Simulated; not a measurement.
# Nd2Pr2S5, PBE +U: a self-consistent calculation at fixed positions

Program: an electronic-structure code (development build), plane waves with its own PAW datasets. The cell is a crystal's, with a point defect. It was generated, and needn't be a real material.

## Input

Lengths are in Å, energies in eV and positions fractional. Keys for the starting density, mixing and convergence are left out.

```yaml
crystal:
  lattice:
    - [3.82916, -0.015542, 0.004478]
    - [1.939873, -6.39845, -0.028016]
    - [-0.011052, -0.045882, -9.622797]
  atoms:
    - { symbol: Nd, position: [0.734786, 0.49938, 0.76138] }
    - { symbol: Nd, position: [0.288919, 0.44733, 0.219173] }
    - { symbol: Pr, position: [0.000766, 0.018179, 0.006285] }
    - { symbol: Pr, position: [0.971852, 0.003116, 0.503647] }
    - { symbol: S, position: [0.664166, 0.725585, 0.443738] }
    - { symbol: S, position: [0.599355, 0.704866, 0.059435] }
    - { symbol: S, position: [0.377225, 0.268207, 0.565234] }
    - { symbol: S, position: [0.090235, 0.798056, 0.760913] }
    - { symbol: S, position: [0.955782, 0.174527, 0.25406] }
kpoints:
  mp_grid: { grid: [5, 3, 2], shift: [0.0, 0.0, 0.0] }
magnetization:
  spin_polarized: false
scf:
  occupations: { method: gaussian, width: 0.2962 }
hamiltonian:
  pseudopotentials: { kind: paw }
  xc: pbe
  hubbard:
    projectors: all-electron-ortho-atomic
    sites:
      - { species: Nd, l: f, u: 4.99, j: 0.69 }
      - { species: Pr, l: f, u: 4.86, j: 0.93 }
basis:
  ecutwfc: 420
```

## Result

- Free energy: -33042.3946 eV per cell, -3671.3772 eV per atom (its zero depends on the PAW datasets)
- Energy extrapolated to zero smearing: -33042.1848 eV per cell
- Valence electrons: 84
- k-points at the start of the run: 16
- Spin: not polarised

Electrons near each atom are the smooth valence density's integral over a sphere (radii in Å: Nd 1.40, Pr 1.40, S 1.32). The spheres may overlap, only waves up to 11 Å⁻¹ are summed, and the values aren't ionic charges.

| Atom | Electrons |
|---|---|
| Nd 1 | 11.53 |
| Nd 2 | 11.59 |
| Pr 3 | 10.46 |
| Pr 4 | 10.59 |
| S 5 | 5.37 |
| S 6 | 5.38 |
| S 7 | 5.44 |
| S 8 | 5.48 |
| S 9 | 5.63 |

Eigenvalues of the Hubbard occupation matrices (for one spin):

- Nd 1 4f: 0.00 0.01 0.01 0.01 0.01 0.73 0.99
- Nd 2 4f: 0.00 0.01 0.01 0.01 0.02 0.73 0.98
- Pr 3 4f: 0.00 0.01 0.01 0.03 0.04 0.07 0.99
- Pr 4 4f: 0.01 0.01 0.02 0.06 0.06 0.07 0.90

Long-wave Fourier components of the smooth valence density, as its integral over the cell times exp(-iG·r), in electrons:

| h k l | d, Å | Re | Im |
|---|---|---|---|
| 0 0 1 | 9.623 | -1.68 | -1.76 |
| 0 1 0 | 6.390 | -0.41 | 0.19 |
| 0 1 1 | 5.347 | -9.81 | 1.88 |
| 0 1 -1 | 5.300 | 4.17 | 4.13 |
| 0 0 2 | 4.811 | -0.35 | -6.10 |
| 0 1 2 | 3.861 | 22.1 | 6.08 |
| 0 1 -2 | 3.826 | 30.5 | 2.52 |
| 1 1 0 | 3.676 | 13.2 | -2.80 |
| 1 0 0 | 3.660 | 10.4 | 3.12 |
| 1 1 1 | 3.435 | 10.8 | -1.98 |
| 1 1 -1 | 3.433 | -4.18 | -6.03 |
| 1 0 -1 | 3.426 | 10.6 | -2.26 |
| 1 0 1 | 3.415 | -8.49 | 0.06 |
| 0 0 3 | 3.208 | -7.13 | -3.71 |

This state isn't known to be the ground state.
